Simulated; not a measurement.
# Ba2O6MnW, a composed functional: a self-consistent calculation at fixed positions

Program: an electronic-structure code (development build), plane waves with its own PAW datasets. The cell is strained, with displaced atoms. It was generated, and needn't be a real material. It carries a charge of +1 e.

## Input

Lengths are in Å, energies in eV and positions fractional. Keys for the starting density, mixing and convergence are left out.

```yaml
crystal:
  lattice:
    - [0.1092, 4.003421, 3.897281]
    - [4.027319, 0.018607, 3.987874]
    - [3.982785, 4.04948, 0.063141]
  atoms:
    - { symbol: Ba, position: [0.228899, 0.268077, 0.243246] }
    - { symbol: Ba, position: [0.752438, 0.742868, 0.712846] }
    - { symbol: O, position: [0.742589, 0.254452, 0.245659] }
    - { symbol: O, position: [0.246851, 0.772933, 0.245048] }
    - { symbol: O, position: [0.272717, 0.734144, 0.765245] }
    - { symbol: O, position: [0.728444, 0.256847, 0.761165] }
    - { symbol: O, position: [0.245604, 0.215813, 0.757653] }
    - { symbol: O, position: [0.737538, 0.731881, 0.246634] }
    - { symbol: Mn, position: [0.999344, 0.976269, 0.013622] }
    - { symbol: W, position: [0.506836, 0.526945, 0.5073] }
kpoints:
  mp_grid: { grid: [4, 4, 4], shift: [0.0, 0.5, 0.0] }
magnetization:
  spin_polarized: false
scf:
  occupations: { method: fermi_dirac }
  lower_state_search: "off"
hamiltonian:
  pseudopotentials: { kind: paw }
  xc: { exchange: rpw86, correlation: pbe }
total_charge: 1
basis:
  ecutwfc: 420
```

## Result

- Free energy: -29851.2733 eV per cell, -2985.1273 eV per atom (its zero depends on the PAW datasets)
- Energy extrapolated to zero smearing: -29851.1537 eV per cell
- Valence electrons: 84
- k-points at the start of the run: 32
- Spin: not polarised

Electrons near each atom are the smooth valence density's integral over a sphere (radii in Å: Ba 1.40, O 0.95, Mn 1.40, W 1.40). The spheres may overlap, only waves up to 11 Å⁻¹ are summed, and the values aren't ionic charges.

| Atom | Electrons |
|---|---|
| Ba 1 | 7.43 |
| Ba 2 | 7.45 |
| O 3 | 5.65 |
| O 4 | 5.68 |
| O 5 | 5.82 |
| O 6 | 5.73 |
| O 7 | 5.64 |
| O 8 | 5.92 |
| Mn 9 | 15.20 |
| W 10 | 13.46 |

Long-wave Fourier components of the smooth valence density, as the integral over the cell of the density times exp(-iG·r), in electrons:

| h k l | d, Å | Re | Im |
|---|---|---|---|
| 1 1 1 | 4.645 | 4.18 | 3.36 |
| 0 1 0 | 4.617 | 1.82 | 3.42 |
| 0 0 1 | 4.545 | 2.79 | -0.79 |
| 1 0 0 | 4.476 | 1.42 | 0.48 |
| 1 0 1 | 4.017 | 20.6 | -4.91 |
| 0 1 1 | 3.948 | 20.4 | -1.90 |
| 1 1 0 | 3.909 | 20.5 | -2.89 |
| 1 1 2 | 2.839 | 13.3 | 2.36 |
| 1 2 1 | 2.834 | 13.5 | -4.05 |
| 0 1 -1 | 2.812 | 13.6 | 0.13 |
| 1 -1 0 | 2.793 | 13.7 | -1.76 |
| 2 1 1 | 2.791 | 13.5 | -3.32 |
| 1 0 -1 | 2.725 | 13.1 | 0.79 |
| 2 1 2 | 2.427 | 5.18 | 1.30 |

This state isn't known to be the ground state. Spin polarisation was switched off, and a magnetic state may lie much lower.
